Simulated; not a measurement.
# Rb2Rh2S4, a composed functional: a self-consistent calculation at fixed positions

Program: an electronic-structure code (development build), plane waves with its own PAW datasets. The cell is a known structure type with other elements put in, at an estimated volume. It was generated, and needn't be a real material.

## Input

Lengths are in Å, energies in eV and positions fractional. Keys for the starting density, mixing and convergence are left out.

```yaml
crystal:
  lattice:
    - [3.35146568, 3.37815788, 0.0]
    - [3.35146568, -3.37815788, 0.0]
    - [0.0, 0.0, -9.30374853]
  atoms:
    - { symbol: Rb, position: [0.25, 0.75, 0.8019] }
    - { symbol: Rb, position: [0.75, 0.25, 0.1981] }
    - { symbol: Rh, position: [0.25, 0.75, 0.4068] }
    - { symbol: Rh, position: [0.75, 0.25, 0.5932] }
    - { symbol: S, position: [0.25, 0.75, 0.1504] }
    - { symbol: S, position: [0.75, 0.25, 0.8496] }
    - { symbol: S, position: [0.75, 0.75, 0.5] }
    - { symbol: S, position: [0.25, 0.25, 0.5] }
kpoints:
  mp_grid: { grid: [4, 4, 2], shift: [0.5, 0.5, 0.0] }
magnetization:
  spin_polarized: false
scf:
  occupations: { method: cold, width: 0.0892 }
  lower_state_search: "off"
hamiltonian:
  pseudopotentials: { kind: paw }
  xc: { exchange: { b88: 0.15, slater: 0.85 }, correlation: pbe }
basis:
  ecutwfc: 420
```

## Result

- Free energy: -22261.8391 eV per cell, -2782.7299 eV per atom (its zero depends on the PAW datasets)
- Energy extrapolated to zero smearing: -22261.8342 eV per cell
- Valence electrons: 76
- k-points at the start of the run: 12
- Spin: not polarised

Electrons near each atom are the smooth valence density's integral over a sphere (radii in Å: Rb 1.40, Rh 1.40, S 1.32). The spheres may overlap, only waves up to 11 Å⁻¹ are summed, and the values aren't ionic charges.

| Atom | Electrons |
|---|---|
| Rb 1 | 7.45 |
| Rb 2 | 7.45 |
| Rh 3 | 16.05 |
| Rh 4 | 16.05 |
| S 5 | 5.08 |
| S 6 | 5.08 |
| S 7 | 5.16 |
| S 8 | 5.16 |

Long-wave Fourier components of the smooth valence density, as its integral over the cell times exp(-iG·r), in electrons:

| h k l | d, Å | Re | Im |
|---|---|---|---|
| 0 0 1 | 9.304 | -26.0 | 0.00 |
| 0 0 2 | 4.652 | 6.37 | 0.00 |
| 0 1 1 | 4.237 | 10.0 | 0.00 |
| 0 1 -1 | 4.237 | -10.0 | 0.00 |
| 1 0 1 | 4.237 | -10.0 | 0.00 |
| 1 0 -1 | 4.237 | 10.0 | 0.00 |
| 1 -1 0 | 3.378 | -32.8 | 0.00 |
| 1 1 0 | 3.352 | 32.5 | 0.00 |
| 0 1 2 | 3.326 | -21.1 | 0.00 |
| 0 1 -2 | 3.326 | 21.1 | 0.00 |
| 1 0 2 | 3.326 | 21.1 | 0.00 |
| 1 0 -2 | 3.326 | -21.1 | 0.00 |
| 1 -1 1 | 3.175 | 6.89 | 0.00 |
| 1 -1 -1 | 3.175 | 6.89 | 0.00 |

This state isn't known to be the ground state.
